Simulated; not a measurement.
# Er6Sn4Ni2As5, PBE: a self-consistent calculation at fixed positions

Program: an electronic-structure code (development build), plane waves with its own PAW datasets. The cell is a crystal's, with a point defect. It was generated, and needn't be a real material.

## Input

Lengths are in Å, energies in eV and positions fractional. Keys for the starting density, mixing and convergence are left out.

```yaml
crystal:
  lattice:
    - [7.231351, 0.004133, -0.01317]
    - [-3.612096, 6.263826, -0.001519]
    - [-0.015983, -0.011356, 8.773605]
  atoms:
    - { symbol: Er, position: [0.008025, 0.341274, 0.237542] }
    - { symbol: Er, position: [0.994286, 0.419549, 0.738954] }
    - { symbol: Er, position: [0.390372, 0.995665, 0.236104] }
    - { symbol: Er, position: [0.390563, 0.006175, 0.736402] }
    - { symbol: Er, position: [0.593168, 0.582132, 0.255456] }
    - { symbol: Er, position: [0.610914, 0.583711, 0.742652] }
    - { symbol: Sn, position: [0.676579, 0.321328, 0.016939] }
    - { symbol: Sn, position: [0.657664, 0.319142, 0.510714] }
    - { symbol: Sn, position: [0.310495, 0.645251, 0.969064] }
    - { symbol: Sn, position: [0.332383, 0.681436, 0.518273] }
    - { symbol: Ni, position: [0.991791, 0.009078, 0.256043] }
    - { symbol: Ni, position: [0.97429, 0.967332, 0.7434] }
    - { symbol: As, position: [0.759737, 0.966234, 0.490894] }
    - { symbol: As, position: [0.275835, 0.225138, 0.990259] }
    - { symbol: As, position: [0.202145, 0.212465, 0.489572] }
    - { symbol: As, position: [0.031384, 0.736668, 0.989194] }
    - { symbol: As, position: [0.014821, 0.760695, 0.478511] }
kpoints:
  mp_grid: { grid: [3, 3, 2], shift: [0.5, 0.5, 0.0] }
magnetization:
  spin_polarized: false
scf:
  occupations: { method: fermi_dirac }
  lower_state_search: "off"
hamiltonian:
  pseudopotentials: { kind: paw }
  xc: pbe
basis:
  ecutwfc: 420
```

## Result

- Free energy: -132579.2245 eV per cell, -7798.7779 eV per atom (its zero depends on the PAW datasets)
- Energy extrapolated to zero smearing: -132577.5432 eV per cell
- Valence electrons: 299
- k-points at the start of the run: 10
- Spin: not polarised

Electrons near each atom are the smooth valence density's integral over a sphere (radii in Å: Er 1.40, Sn 1.40, Ni 1.38, As 1.40). The spheres may overlap, only waves up to 11 Å⁻¹ are summed, and the values aren't ionic charges.

| Atom | Electrons |
|---|---|
| Er 1 | 20.13 |
| Er 2 | 20.10 |
| Er 3 | 20.02 |
| Er 4 | 20.09 |
| Er 5 | 19.99 |
| Er 6 | 20.06 |
| Sn 7 | 12.47 |
| Sn 8 | 12.44 |
| Sn 9 | 12.50 |
| Sn 10 | 12.48 |
| Ni 11 | 17.63 |
| Ni 12 | 17.33 |
| As 13 | 14.02 |
| As 14 | 13.99 |
| As 15 | 13.99 |
| As 16 | 14.09 |
| As 17 | 14.00 |

Long-wave Fourier components of the smooth valence density, as its integral over the cell times exp(-iG·r), in electrons:

| h k l | d, Å | Re | Im |
|---|---|---|---|
| 0 0 1 | 8.774 | -17.0 | 1.69 |
| 1 0 0 | 6.266 | 17.6 | -15.6 |
| 0 1 0 | 6.266 | 6.02 | -2.24 |
| 1 -1 0 | 6.260 | 13.7 | -19.2 |
| 1 0 -1 | 5.110 | -3.33 | -14.0 |
| 0 1 -1 | 5.105 | -5.04 | 3.58 |
| 1 -1 -1 | 5.101 | -19.6 | -5.97 |
| 0 1 1 | 5.093 | -29.3 | -14.5 |
| 1 -1 1 | 5.091 | 0.07 | -23.4 |
| 1 0 1 | 5.089 | -4.78 | -17.1 |
| 0 0 2 | 4.387 | -35.0 | -4.47 |
| 1 1 0 | 3.619 | 10.9 | -35.3 |
| 2 -1 0 | 3.616 | 9.26 | 42.3 |
| 1 -2 0 | 3.615 | 4.16 | -30.4 |

This state isn't known to be the ground state.
